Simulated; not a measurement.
# Sc3Ga3Ni6, LDA: a self-consistent calculation at fixed positions

Program: an electronic-structure code (development build), plane waves with its own PAW datasets. The cell is a slab in vacuum. It was generated, and needn't be a real material.

## Input

Lengths are in Å, energies in eV and positions fractional. Keys for the starting density, mixing and convergence are left out.

```yaml
crystal:
  lattice:
    - [4.458668, 0.0, 0.0]
    - [2.168681, -3.525095, 0.0]
    - [0.0, 0.0, 17.400589]
  atoms:
    - { symbol: Sc, position: [0.863839, 0.716472, 0.182761] }
    - { symbol: Sc, position: [0.144476, 0.997068, 0.382259] }
    - { symbol: Sc, position: [0.438308, 0.252591, 0.586614] }
    - { symbol: Ga, position: [0.116252, 0.144941, 0.069731] }
    - { symbol: Ga, position: [0.487302, 0.299305, 0.285356] }
    - { symbol: Ga, position: [0.838258, 0.588875, 0.480112] }
    - { symbol: Ni, position: [0.44076, 0.454481, 0.121105], spin: 2.0 }
    - { symbol: Ni, position: [0.789086, 0.657022, 0.325124], spin: 2.0 }
    - { symbol: Ni, position: [0.142067, 0.908655, 0.519609], spin: 2.0 }
    - { symbol: Ni, position: [0.827526, 0.774564, 0.035445], spin: 2.0 }
    - { symbol: Ni, position: [0.154475, 0.01111, 0.22306], spin: 2.0 }
    - { symbol: Ni, position: [0.513282, 0.266771, 0.427381], spin: 2.0 }
kpoints:
  mp_grid: { grid: [5, 5, 1], shift: [0.5, 0.0, 0.0] }
magnetization:
  spin_polarized: true
scf:
  occupations: { method: fermi_dirac }
hamiltonian:
  pseudopotentials: { kind: paw }
  xc: lda
basis:
  ecutwfc: 420
```

## Result

- Free energy: -52030.1570 eV per cell, -4335.8464 eV per atom (its zero depends on the PAW datasets)
- Energy extrapolated to zero smearing: -52030.0189 eV per cell
- Valence electrons: 180
- k-points at the start of the run: 13
- Spin: collinear, with every site's spin moment under 0.01 μB

Electrons near each atom are the smooth valence density's integral over a sphere (radii in Å: Sc 1.40, Ga 1.40, Ni 1.38). The spheres may overlap, only waves up to 11 Å⁻¹ are summed, and the values aren't ionic charges.

| Atom | Electrons |
|---|---|
| Sc 1 | 9.97 |
| Sc 2 | 9.98 |
| Sc 3 | 9.43 |
| Ga 4 | 12.17 |
| Ga 5 | 12.33 |
| Ga 6 | 12.29 |
| Ni 7 | 17.59 |
| Ni 8 | 17.79 |
| Ni 9 | 17.77 |
| Ni 10 | 17.43 |
| Ni 11 | 17.75 |
| Ni 12 | 17.80 |

Long-wave Fourier components of the smooth valence density, as the integral over the cell of the density times exp(-iG·r), in electrons:

| h k l | d, Å | Re | Im |
|---|---|---|---|
| 0 0 1 | 17.401 | -25.2 | -86.5 |
| 0 0 2 | 8.700 | 25.1 | -14.5 |
| 0 0 3 | 5.800 | -11.9 | -17.7 |
| 0 0 4 | 4.350 | 12.1 | -22.1 |
| 1 0 0 | 3.798 | 5.27 | -2.55 |
| 1 1 0 | 3.739 | -1.55 | 10.1 |
| 1 0 1 | 3.710 | 10.6 | 4.38 |
| 1 0 -1 | 3.710 | 6.73 | 6.04 |
| 1 1 1 | 3.655 | -8.99 | 0.76 |
| 1 1 -1 | 3.655 | -6.92 | -0.81 |
| 0 1 0 | 3.525 | 5.69 | 3.10 |
| 1 0 2 | 3.481 | -10.1 | -1.72 |
| 1 0 -2 | 3.481 | 26.6 | 8.34 |
| 0 0 5 | 3.480 | -10.5 | -13.6 |

This state isn't known to be the ground state.
